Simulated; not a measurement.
# SrAs2Cu4, PBE: a self-consistent calculation at fixed positions

Program: an electronic-structure code (development build), plane waves with its own PAW datasets. The cell matches entry 1521016 of the Crystallography Open Database, at 1.012 times its volume per atom.

## Input

Lengths are in Å, energies in eV and positions fractional. Keys for the starting density, mixing and convergence are left out.

```yaml
crystal:
  lattice:
    - [2.109544, 3.653833, 0.0]
    - [-2.109544, 3.653833, 0.0]
    - [0.0, -2.435889, 7.847253]
  atoms:
    - { symbol: Sr, position: [0.0, 0.0, 0.0] }
    - { symbol: As, position: [0.2474, 0.2474, 0.7422] }
    - { symbol: As, position: [0.7526, 0.7526, 0.2578] }
    - { symbol: Cu, position: [0.1434, 0.1434, 0.4302] }
    - { symbol: Cu, position: [0.8566, 0.8566, 0.5698] }
    - { symbol: Cu, position: [0.4385, 0.4385, 0.3155] }
    - { symbol: Cu, position: [0.5615, 0.5615, 0.6845] }
kpoints:
  mp_grid: { grid: [5, 5, 3], shift: [0.5, 0.5, 0.5] }
magnetization:
  spin_polarized: false
scf:
  occupations: { method: fermi_dirac, width: 0.0917 }
  lower_state_search: "off"
hamiltonian:
  pseudopotentials: { kind: paw }
  xc: pbe
basis:
  ecutwfc: 420
```

## Result

- Free energy: -39759.6403 eV per cell, -5679.9486 eV per atom (its zero depends on the PAW datasets)
- Energy extrapolated to zero smearing: -39759.6227 eV per cell
- Valence electrons: 116
- k-points at the start of the run: 24
- Spin: not polarised

Electrons near each atom are the smooth valence density's integral over a sphere (radii in Å: Sr 1.40, As 1.40, Cu 1.40). The spheres may overlap, only waves up to 11 Å⁻¹ are summed, and the values aren't ionic charges.

| Atom | Electrons |
|---|---|
| Sr 1 | 8.06 |
| As 2 | 14.24 |
| As 3 | 14.24 |
| Cu 4 | 18.66 |
| Cu 5 | 18.66 |
| Cu 6 | 18.68 |
| Cu 7 | 18.68 |

Long-wave Fourier components of the smooth valence density, as its integral over the cell times exp(-iG·r), in electrons:

| h k l | d, Å | Re | Im |
|---|---|---|---|
| 0 0 1 | 7.847 | -40.1 | 0.00 |
| 0 0 2 | 3.924 | -18.6 | 0.00 |
| 0 1 0 | 3.611 | -3.61 | 0.00 |
| 1 0 0 | 3.611 | -3.61 | 0.00 |
| 1 1 -1 | 3.611 | -3.60 | 0.00 |
| 0 1 -1 | 3.490 | -1.53 | 0.00 |
| 1 1 0 | 3.490 | -1.52 | 0.00 |
| 1 0 -1 | 3.490 | -1.53 | 0.00 |
| 0 1 1 | 3.104 | -0.38 | 0.00 |
| 1 0 1 | 3.104 | -0.38 | 0.00 |
| 1 1 -2 | 3.104 | -0.40 | 0.00 |
| 0 1 -2 | 2.887 | 10.2 | 0.00 |
| 1 0 -2 | 2.887 | 10.2 | 0.00 |
| 1 1 1 | 2.887 | 10.2 | 0.00 |

This state isn't known to be the ground state.
